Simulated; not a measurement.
# MgCs, PBE: a self-consistent calculation at fixed positions

Program: an electronic-structure code (development build), plane waves with its own PAW datasets. The cell is a known structure type with other elements put in, then strained and with its atoms displaced. It was generated, and needn't be a real material.

## Input

Lengths are in Å, energies in eV and positions fractional. Keys for the starting density, mixing and convergence are left out.

```yaml
crystal:
  lattice:
    - [4.051935, -0.102534, 0.195463]
    - [-0.102534, 4.170054, -0.062954]
    - [0.195463, -0.062954, 4.242395]
  atoms:
    - { symbol: Mg, position: [0.03421, 0.958084, 0.943829] }
    - { symbol: Cs, position: [0.453233, 0.385631, 0.538178] }
kpoints:
  mp_grid: { grid: [5, 4, 4], shift: [0.5, 0.0, 0.5] }
magnetization:
  spin_polarized: false
scf:
  occupations: { method: fermi_dirac }
  lower_state_search: "off"
hamiltonian:
  pseudopotentials: { kind: paw }
  xc: pbe
basis:
  ecutwfc: 420
```

## Result

- Free energy: -7592.9184 eV per cell, -3796.4592 eV per atom (its zero depends on the PAW datasets)
- Energy extrapolated to zero smearing: -7592.8853 eV per cell
- Valence electrons: 19
- k-points at the start of the run: 40
- Spin: not polarised

Electrons near each atom are the smooth valence density's integral over a sphere (radii in Å: Mg 1.40, Cs 1.40). The spheres may overlap, only waves up to 11 Å⁻¹ are summed, and the values aren't ionic charges.

| Atom | Electrons |
|---|---|
| Mg 1 | 8.88 |
| Cs 2 | 6.73 |

Long-wave Fourier components of the smooth valence density, as its integral over the cell times exp(-iG·r), in electrons:

| h k l | d, Å | Re | Im |
|---|---|---|---|
| 0 0 1 | 4.227 | 2.83 | 3.93 |
| 0 1 0 | 4.165 | 4.16 | -1.05 |
| 1 0 0 | 4.035 | 3.33 | -3.01 |
| 1 0 1 | 3.065 | 10.1 | 1.14 |
| 0 1 -1 | 3.007 | 8.74 | 1.79 |
| 1 -1 0 | 2.970 | 8.87 | -4.43 |
| 0 1 1 | 2.928 | 8.20 | 5.33 |
| 1 1 0 | 2.831 | 8.26 | 2.55 |
| 1 0 -1 | 2.792 | 7.94 | -2.38 |
| 1 -1 1 | 2.537 | 4.88 | 0.44 |
| 1 1 1 | 2.405 | 4.66 | 1.30 |
| 1 -1 -1 | 2.336 | 2.75 | -4.38 |
| 1 1 -1 | 2.303 | 5.51 | -3.21 |
| 0 0 2 | 2.114 | 5.30 | 3.46 |

This state isn't known to be the ground state.
